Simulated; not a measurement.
# Sc2Fe4, a composed functional: a self-consistent calculation at fixed positions

Program: an electronic-structure code (development build), plane waves with its own PAW datasets. The cell matches entry 1523284 of the Crystallography Open Database, at 0.977 times its volume per atom.

## Input

Lengths are in Å, energies in eV and positions fractional. Keys for the starting density, mixing and convergence are left out.

```yaml
crystal:
  lattice:
    - [0.0, 3.491864, 3.491864]
    - [3.491864, 0.0, 3.491864]
    - [3.491864, 3.491864, 0.0]
  atoms:
    - { symbol: Sc, position: [0.0, 0.0, 0.0] }
    - { symbol: Sc, position: [0.25, 0.25, 0.25] }
    - { symbol: Fe, position: [0.625, 0.625, 0.625], spin: 4.0 }
    - { symbol: Fe, position: [0.125, 0.625, 0.625], spin: 4.0 }
    - { symbol: Fe, position: [0.625, 0.625, 0.125], spin: 4.0 }
    - { symbol: Fe, position: [0.625, 0.125, 0.625], spin: 4.0 }
kpoints:
  mp_grid: { grid: [5, 5, 5], shift: [0, 0, 0] }
magnetization:
  spin_polarized: true
scf:
  occupations: { method: fermi_dirac }
hamiltonian:
  pseudopotentials: { kind: paw }
  xc:
    exchange: pbe
    correlation: pbe
    exx: { coeff: 0.353, omega: 0.18 }
basis:
  ecutwfc: 420
```

## Result

- Free energy: -22186.7375 eV per cell, -3697.7896 eV per atom (its zero depends on the PAW datasets)
- Energy extrapolated to zero smearing: -22186.6901 eV per cell
- Valence electrons: 86
- k-points at the start of the run: 10
- Spin: collinear
- Total spin moment of the cell: about 7.9 μB

Electrons near each atom are the smooth valence density's integral over a sphere (radii in Å: Sc 1.40, Fe 1.40). The spheres may overlap, only waves up to 11 Å⁻¹ are summed, and the values aren't ionic charges. The spin moments are the program's own, from other spheres that don't overlap.

| Atom | Electrons | Spin moment, μB |
|---|---|---|
| Sc 1 | 9.66 | -0.85 |
| Sc 2 | 9.66 | -0.85 |
| Fe 3 | 15.94 | 3.00 |
| Fe 4 | 15.94 | 3.00 |
| Fe 5 | 15.94 | 3.00 |
| Fe 6 | 15.94 | 3.00 |

Long-wave Fourier components of the smooth valence density, as its integral over the cell times exp(-iG·r), in electrons:

| h k l | d, Å | Re | Im |
|---|---|---|---|
| 1 1 1 | 4.032 | -10.8 | -10.8 |
| 0 0 1 | 4.032 | -10.8 | 10.8 |
| 0 1 0 | 4.032 | -10.8 | 10.8 |
| 1 0 0 | 4.032 | -10.8 | 10.8 |
| 1 2 1 | 2.469 | 10.5 | 0.00 |
| 2 1 1 | 2.469 | 10.5 | 0.00 |
| 0 1 -1 | 2.469 | 10.5 | 0.00 |
| 1 0 -1 | 2.469 | 10.5 | 0.00 |
| 1 1 2 | 2.469 | 10.5 | 0.00 |
| 1 -1 0 | 2.469 | 10.5 | 0.00 |
| 1 2 0 | 2.106 | 16.7 | 16.7 |
| 2 1 0 | 2.106 | 16.7 | 16.7 |
| 2 2 1 | 2.106 | 16.7 | -16.7 |
| 0 1 2 | 2.106 | 16.7 | 16.7 |

This state isn't known to be the ground state.
